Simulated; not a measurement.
# FeF6Rb2K, RPBE +U: a self-consistent calculation at fixed positions

Program: an electronic-structure code (development build), plane waves with its own PAW datasets. The cell is disordered. It was generated, and needn't be a real material.

## Input

Lengths are in Å, energies in eV and positions fractional. Keys for the starting density, mixing and convergence are left out.

```yaml
crystal:
  lattice:
    - [7.668801, -0.447237, -0.043179]
    - [0.375624, 4.519858, 0.032483]
    - [-0.749236, -0.896227, 5.718109]
  atoms:
    - { symbol: Fe, position: [0.270536, 0.940436, 0.4833] }
    - { symbol: F, position: [0.109246, 0.351622, 0.51186] }
    - { symbol: F, position: [0.004895, 0.05021, 0.326134] }
    - { symbol: F, position: [0.653644, 0.892727, 0.919939] }
    - { symbol: F, position: [0.655697, 0.299073, 0.139111] }
    - { symbol: F, position: [0.079455, 0.594532, 0.309275] }
    - { symbol: F, position: [0.136189, 0.957549, 0.101724] }
    - { symbol: Rb, position: [0.368312, 0.517945, 0.883158] }
    - { symbol: Rb, position: [0.683575, 0.855195, 0.414861] }
    - { symbol: K, position: [0.889568, 0.442227, 0.877745] }
kpoints:
  mp_grid: { grid: [3, 4, 3], shift: [0.0, 0.5, 0.0] }
magnetization:
  spin_polarized: false
scf:
  occupations: { method: fermi_dirac }
  lower_state_search: "off"
hamiltonian:
  pseudopotentials: { kind: paw }
  xc: rpbe
  hubbard:
    projectors: all-electron-ortho-atomic
    sites: [{ species: Fe, l: d, u_eff: 3.55 }]
basis:
  ecutwfc: 420
```

## Result

- Free energy: -17427.3778 eV per cell, -1742.7378 eV per atom (its zero depends on the PAW datasets)
- Energy extrapolated to zero smearing: -17427.2496 eV per cell
- Valence electrons: 85
- k-points at the start of the run: 18
- Spin: not polarised

Electrons near each atom are the smooth valence density's integral over a sphere (radii in Å: Fe 1.40, F 0.96, Rb 1.40, K 1.40). The spheres may overlap, only waves up to 11 Å⁻¹ are summed, and the values aren't ionic charges.

| Atom | Electrons |
|---|---|
| Fe 1 | 14.89 |
| F 2 | 6.64 |
| F 3 | 6.63 |
| F 4 | 6.65 |
| F 5 | 6.66 |
| F 6 | 6.62 |
| F 7 | 6.62 |
| Rb 8 | 7.49 |
| Rb 9 | 7.48 |
| K 10 | 7.82 |

Eigenvalues of the Hubbard occupation matrices (for one spin):

- Fe 1 3d: 0.09 0.26 0.99 0.99 0.99

Long-wave Fourier components of the smooth valence density, as its integral over the cell times exp(-iG·r), in electrons:

| h k l | d, Å | Re | Im |
|---|---|---|---|
| 1 0 0 | 7.622 | 10.7 | -9.75 |
| 0 0 1 | 5.721 | -5.91 | -12.8 |
| 1 0 -1 | 4.871 | -5.34 | 27.6 |
| 0 1 0 | 4.479 | 10.1 | 4.10 |
| 1 0 1 | 4.328 | -10.0 | 7.85 |
| 1 1 0 | 3.871 | 0.94 | -10.8 |
| 1 -1 0 | 3.853 | -6.81 | -0.85 |
| 0 1 -1 | 3.826 | -12.3 | 6.77 |
| 2 0 0 | 3.811 | -10.2 | -18.5 |
| 1 1 -1 | 3.544 | 6.36 | 20.3 |
| 2 0 -1 | 3.368 | 23.7 | 5.48 |
| 1 -1 1 | 3.307 | -7.97 | -0.18 |
| 0 1 1 | 3.288 | -10.9 | -13.1 |
| 1 -1 -1 | 3.095 | 10.6 | 0.25 |

This state isn't known to be the ground state.
